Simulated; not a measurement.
# LiCs2F6P, PBE: a self-consistent calculation at fixed positions

Program: an electronic-structure code (development build), plane waves with its own PAW datasets. The cell is a known structure type with other elements put in, then strained and with its atoms displaced. It was generated, and needn't be a real material.

## Input

Lengths are in Å, energies in eV and positions fractional. Keys for the starting density, mixing and convergence are left out.

```yaml
crystal:
  lattice:
    - [3.113639, 5.512977, -0.012528]
    - [-3.149594, 5.533735, -0.001268]
    - [-0.009164, -0.006483, 4.919956]
  atoms:
    - { symbol: Li, position: [0.006891, 0.991661, 0.513211] }
    - { symbol: Cs, position: [0.326564, 0.3553, 0.26349] }
    - { symbol: Cs, position: [0.673581, 0.663356, 0.725377] }
    - { symbol: F, position: [0.140846, 0.143271, 0.755378] }
    - { symbol: F, position: [0.723492, 0.134388, 0.757486] }
    - { symbol: F, position: [0.137886, 0.725293, 0.766665] }
    - { symbol: F, position: [0.276723, 0.866731, 0.245667] }
    - { symbol: F, position: [0.850691, 0.872792, 0.239249] }
    - { symbol: F, position: [0.853245, 0.286791, 0.246164] }
    - { symbol: P, position: [0.002197, 0.001714, 0.017867] }
kpoints:
  mp_grid: { grid: [4, 4, 4], shift: [0.0, 0.5, 0.5] }
magnetization:
  spin_polarized: false
scf:
  occupations: { method: fermi_dirac }
  lower_state_search: "off"
hamiltonian:
  pseudopotentials: { kind: paw }
  xc: pbe
basis:
  ecutwfc: 420
```

## Result

- Free energy: -17159.6715 eV per cell, -1715.9672 eV per atom (its zero depends on the PAW datasets)
- Energy extrapolated to zero smearing: -17159.6715 eV per cell
- Valence electrons: 68
- k-points at the start of the run: 32
- Spin: not polarised

Electrons near each atom are the smooth valence density's integral over a sphere (radii in Å: Li 1.40, Cs 1.40, F 0.96, P 1.39). The spheres may overlap, only waves up to 11 Å⁻¹ are summed, and the values aren't ionic charges.

| Atom | Electrons |
|---|---|
| Li 1 | 3.95 |
| Cs 2 | 6.70 |
| Cs 3 | 6.70 |
| F 4 | 6.70 |
| F 5 | 6.71 |
| F 6 | 6.72 |
| F 7 | 6.73 |
| F 8 | 6.72 |
| F 9 | 6.71 |
| P 10 | 5.22 |

Long-wave Fourier components of the smooth valence density, as its integral over the cell times exp(-iG·r), in electrons:

| h k l | d, Å | Re | Im |
|---|---|---|---|
| 1 1 0 | 5.523 | 14.2 | 0.21 |
| 0 1 0 | 5.464 | 13.7 | 0.05 |
| 1 0 0 | 5.433 | 14.2 | 0.31 |
| 0 0 1 | 4.920 | 1.35 | -0.10 |
| 1 1 -1 | 3.679 | 0.67 | 1.46 |
| 1 1 1 | 3.669 | 1.89 | 0.17 |
| 0 1 1 | 3.660 | 0.61 | 0.50 |
| 1 0 -1 | 3.655 | 1.75 | -0.76 |
| 0 1 -1 | 3.653 | 1.88 | -0.27 |
| 1 0 1 | 3.639 | 1.02 | 0.20 |
| 1 2 0 | 3.183 | 1.92 | 0.37 |
| 2 1 0 | 3.165 | 1.58 | -0.31 |
| 1 -1 0 | 3.132 | 1.77 | 0.39 |
| 2 2 0 | 2.762 | -13.5 | 0.83 |

This state isn't known to be the ground state.
